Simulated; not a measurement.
# O8Y2Nb2, PBE: a self-consistent calculation at fixed positions

Program: an electronic-structure code (development build), plane waves with its own PAW datasets. The cell is strained, with displaced atoms. It was generated, and needn't be a real material.

## Input

Lengths are in Å, energies in eV and positions fractional. Keys for the starting density, mixing and convergence are left out.

```yaml
crystal:
  lattice:
    - [3.70859, 5.551933, -0.009651]
    - [3.479787, -5.404826, 0.002766]
    - [3.767943, 0.081352, -3.885407]
  atoms:
    - { symbol: O, position: [0.331432, 0.238551, 0.589197] }
    - { symbol: O, position: [0.789649, 0.672032, 0.812867] }
    - { symbol: O, position: [0.74464, 0.811236, 0.335466] }
    - { symbol: O, position: [0.185732, 0.260559, 0.211755] }
    - { symbol: "Y", position: [0.598822, 0.377838, 0.756346] }
    - { symbol: "Y", position: [0.408908, 0.633594, 0.230681] }
    - { symbol: Nb, position: [0.11804, 0.854309, 0.761439] }
    - { symbol: Nb, position: [0.836106, 0.138851, 0.284689] }
    - { symbol: O, position: [0.580328, 0.987545, 0.718272] }
    - { symbol: O, position: [0.00898, 0.420056, 0.792037] }
    - { symbol: O, position: [0.47166, 0.019805, 0.255166] }
    - { symbol: O, position: [0.030225, 0.591583, 0.201793] }
kpoints:
  mp_grid: { grid: [4, 4, 5], shift: [0.5, 0.0, 0.5] }
magnetization:
  spin_polarized: false
scf:
  occupations: { method: fermi_dirac }
  lower_state_search: "off"
hamiltonian:
  pseudopotentials: { kind: paw }
  xc: pbe
basis:
  ecutwfc: 420
```

## Result

- Free energy: -21357.2316 eV per cell, -1779.7693 eV per atom (its zero depends on the PAW datasets)
- Energy extrapolated to zero smearing: -21357.2316 eV per cell
- Valence electrons: 96
- k-points at the start of the run: 40
- Spin: not polarised

Electrons near each atom are the smooth valence density's integral over a sphere (radii in Å: O 0.95, Y 1.40, Nb 1.40). The spheres may overlap, only waves up to 11 Å⁻¹ are summed, and the values aren't ionic charges.

| Atom | Electrons |
|---|---|
| O 1 | 5.79 |
| O 2 | 5.82 |
| O 3 | 5.80 |
| O 4 | 5.73 |
| Y 5 | 9.03 |
| Y 6 | 8.91 |
| Nb 7 | 11.75 |
| Nb 8 | 12.36 |
| O 9 | 5.85 |
| O 10 | 5.67 |
| O 11 | 5.66 |
| O 12 | 5.68 |

Long-wave Fourier components of the smooth valence density, as the integral over the cell of the density times exp(-iG·r), in electrons:

| h k l | d, Å | Re | Im |
|---|---|---|---|
| 1 -1 0 | 5.475 | -2.45 | -0.18 |
| 1 0 1 | 4.902 | 4.85 | -0.23 |
| 0 1 1 | 4.777 | -9.84 | 0.61 |
| 1 0 0 | 4.715 | 0.43 | 3.25 |
| 0 1 0 | 4.614 | 2.11 | -0.41 |
| 0 0 1 | 3.882 | -2.23 | -1.82 |
| 1 1 1 | 3.588 | 2.13 | -2.17 |
| 1 -1 1 | 3.170 | 20.3 | -1.13 |
| 1 -1 -1 | 3.163 | -28.3 | -1.52 |
| 2 -1 1 | 3.070 | 3.75 | 0.04 |
| 2 0 1 | 3.059 | 24.2 | -0.79 |
| 2 -1 0 | 3.019 | -7.78 | -1.75 |
| 1 -2 -1 | 2.978 | -3.41 | 0.01 |
| 0 2 1 | 2.946 | -21.4 | 1.91 |

This state isn't known to be the ground state.
